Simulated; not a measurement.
# Cu2La2Se2O2, PBE: a self-consistent calculation at fixed positions

Program: an electronic-structure code (development build), plane waves with its own PAW datasets. The cell is strained, with displaced atoms. It was generated, and needn't be a real material.

## Input

Lengths are in Å, energies in eV and positions fractional. Keys for the starting density, mixing and convergence are left out.

```yaml
crystal:
  lattice:
    - [4.202443, -0.019219, 0.004589]
    - [-0.019219, 4.157899, -0.042011]
    - [0.009925, -0.090874, 8.793679]
  atoms:
    - { symbol: Cu, position: [0.226445, 0.765168, 0.495433] }
    - { symbol: Cu, position: [0.728142, 0.256681, 0.504748] }
    - { symbol: La, position: [0.230268, 0.248159, 0.137107] }
    - { symbol: La, position: [0.749582, 0.746178, 0.852877] }
    - { symbol: Se, position: [0.298974, 0.250862, 0.669741] }
    - { symbol: Se, position: [0.771103, 0.745087, 0.339482] }
    - { symbol: O, position: [0.253173, 0.723693, 0.009193] }
    - { symbol: O, position: [0.7486, 0.272004, 0.990697] }
kpoints:
  mp_grid: { grid: [4, 4, 2], shift: [0.5, 0.5, 0.5] }
magnetization:
  spin_polarized: false
scf:
  occupations: { method: fermi_dirac }
  lower_state_search: "off"
hamiltonian:
  pseudopotentials: { kind: paw }
  xc: pbe
basis:
  ecutwfc: 420
```

## Result

- Free energy: -37834.2781 eV per cell, -4729.2848 eV per atom (its zero depends on the PAW datasets)
- Energy extrapolated to zero smearing: -37834.2781 eV per cell
- Valence electrons: 104
- k-points at the start of the run: 16
- Spin: not polarised

Electrons near each atom are the smooth valence density's integral over a sphere (radii in Å: Cu 1.40, La 1.40, Se 1.40, O 0.95). The spheres may overlap, only waves up to 11 Å⁻¹ are summed, and the values aren't ionic charges.

| Atom | Electrons |
|---|---|
| Cu 1 | 18.50 |
| Cu 2 | 18.54 |
| La 3 | 8.21 |
| La 4 | 8.19 |
| Se 5 | 15.15 |
| Se 6 | 15.17 |
| O 7 | 5.66 |
| O 8 | 5.67 |

Long-wave Fourier components of the smooth valence density, as its integral over the cell times exp(-iG·r), in electrons:

| h k l | d, Å | Re | Im |
|---|---|---|---|
| 0 0 1 | 8.792 | -28.4 | 0.85 |
| 0 0 2 | 4.396 | 28.4 | 0.52 |
| 1 0 0 | 4.202 | -1.44 | 0.56 |
| 0 1 0 | 4.157 | -1.30 | -0.10 |
| 1 0 1 | 3.795 | 11.7 | -6.52 |
| 1 0 -1 | 3.788 | -9.55 | 4.28 |
| 0 1 -1 | 3.788 | -16.5 | -0.91 |
| 0 1 1 | 3.729 | 12.1 | -0.79 |
| 0 1 -2 | 3.052 | 27.6 | 0.80 |
| 1 0 2 | 3.041 | -25.0 | 4.23 |
| 1 0 -2 | 3.034 | 27.1 | -3.45 |
| 0 1 2 | 2.990 | -27.8 | 0.29 |
| 1 -1 0 | 2.969 | -8.40 | -10.6 |
| 1 1 0 | 2.942 | 9.06 | 6.02 |

This state isn't known to be the ground state.
